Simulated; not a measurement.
# Cu2V4O8, a composed functional: a self-consistent calculation at fixed positions

Program: an electronic-structure code (development build), plane waves with its own PAW datasets. The cell is a known structure type with other elements put in, at an estimated volume. It was generated, and needn't be a real material.

## Input

Lengths are in Å, energies in eV and positions fractional. Keys for the starting density, mixing and convergence are left out.

```yaml
crystal:
  lattice:
    - [0.0, 3.93504013, 3.93504013]
    - [3.93504013, 0.0, 3.93504013]
    - [3.93504013, 3.93504013, 0.0]
  atoms:
    - { symbol: Cu, position: [0.125, 0.125, 0.125] }
    - { symbol: Cu, position: [0.875, 0.875, 0.875] }
    - { symbol: V, position: [0.5, 0.5, 0.5] }
    - { symbol: V, position: [0.0, 0.5, 0.5] }
    - { symbol: V, position: [0.5, 0.5, 0.0] }
    - { symbol: V, position: [0.5, 0.0, 0.5] }
    - { symbol: O, position: [0.264, 0.264, 0.264] }
    - { symbol: O, position: [0.292, 0.736, 0.736] }
    - { symbol: O, position: [0.264, 0.264, 0.708] }
    - { symbol: O, position: [0.736, 0.292, 0.736] }
    - { symbol: O, position: [0.708, 0.264, 0.264] }
    - { symbol: O, position: [0.736, 0.736, 0.736] }
    - { symbol: O, position: [0.264, 0.708, 0.264] }
    - { symbol: O, position: [0.736, 0.736, 0.292] }
kpoints:
  mp_grid: { grid: [4, 4, 4], shift: [0.0, 0.0, 0.0] }
magnetization:
  spin_polarized: false
scf:
  occupations: { method: cold, width: 0.0858 }
  lower_state_search: "off"
hamiltonian:
  pseudopotentials: { kind: paw }
  xc: { exchange: pbe, correlation: lda }
basis:
  ecutwfc: 420
```

## Result

- Free energy: -29663.5261 eV per cell, -2118.8233 eV per atom (its zero depends on the PAW datasets)
- Energy extrapolated to zero smearing: -29663.5192 eV per cell
- Valence electrons: 138
- k-points at the start of the run: 8
- Spin: not polarised

Electrons near each atom are the smooth valence density's integral over a sphere (radii in Å: Cu 1.40, V 1.40, O 0.95). The spheres may overlap, only waves up to 11 Å⁻¹ are summed, and the values aren't ionic charges.

| Atom | Electrons |
|---|---|
| Cu 1 | 19.47 |
| Cu 2 | 19.47 |
| V 3 | 14.39 |
| V 4 | 14.39 |
| V 5 | 14.39 |
| V 6 | 14.39 |
| O 7 | 5.97 |
| O 8 | 5.97 |
| O 9 | 5.97 |
| O 10 | 5.97 |
| O 11 | 5.97 |
| O 12 | 5.97 |
| O 13 | 5.97 |
| O 14 | 5.97 |

Long-wave Fourier components of the smooth valence density, as its integral over the cell times exp(-iG·r), in electrons:

| h k l | d, Å | Re | Im |
|---|---|---|---|
| 0 1 0 | 4.544 | -2.71 | 0.00 |
| 1 0 0 | 4.544 | -2.71 | 0.00 |
| 0 0 1 | 4.544 | -2.71 | 0.00 |
| 1 1 1 | 4.544 | 2.71 | 0.00 |
| 1 -1 0 | 2.783 | 29.2 | 0.00 |
| 0 1 -1 | 2.783 | 29.2 | 0.00 |
| 1 0 -1 | 2.783 | 29.2 | 0.00 |
| 1 2 1 | 2.783 | -29.2 | 0.00 |
| 2 1 1 | 2.783 | -29.2 | 0.00 |
| 1 1 2 | 2.783 | -29.2 | 0.00 |
| 0 2 1 | 2.373 | -30.7 | 0.00 |
| 1 1 -1 | 2.373 | 30.7 | 0.00 |
| 1 2 0 | 2.373 | -30.7 | 0.00 |
| 1 -1 1 | 2.373 | 30.7 | 0.00 |

This state isn't known to be the ground state.
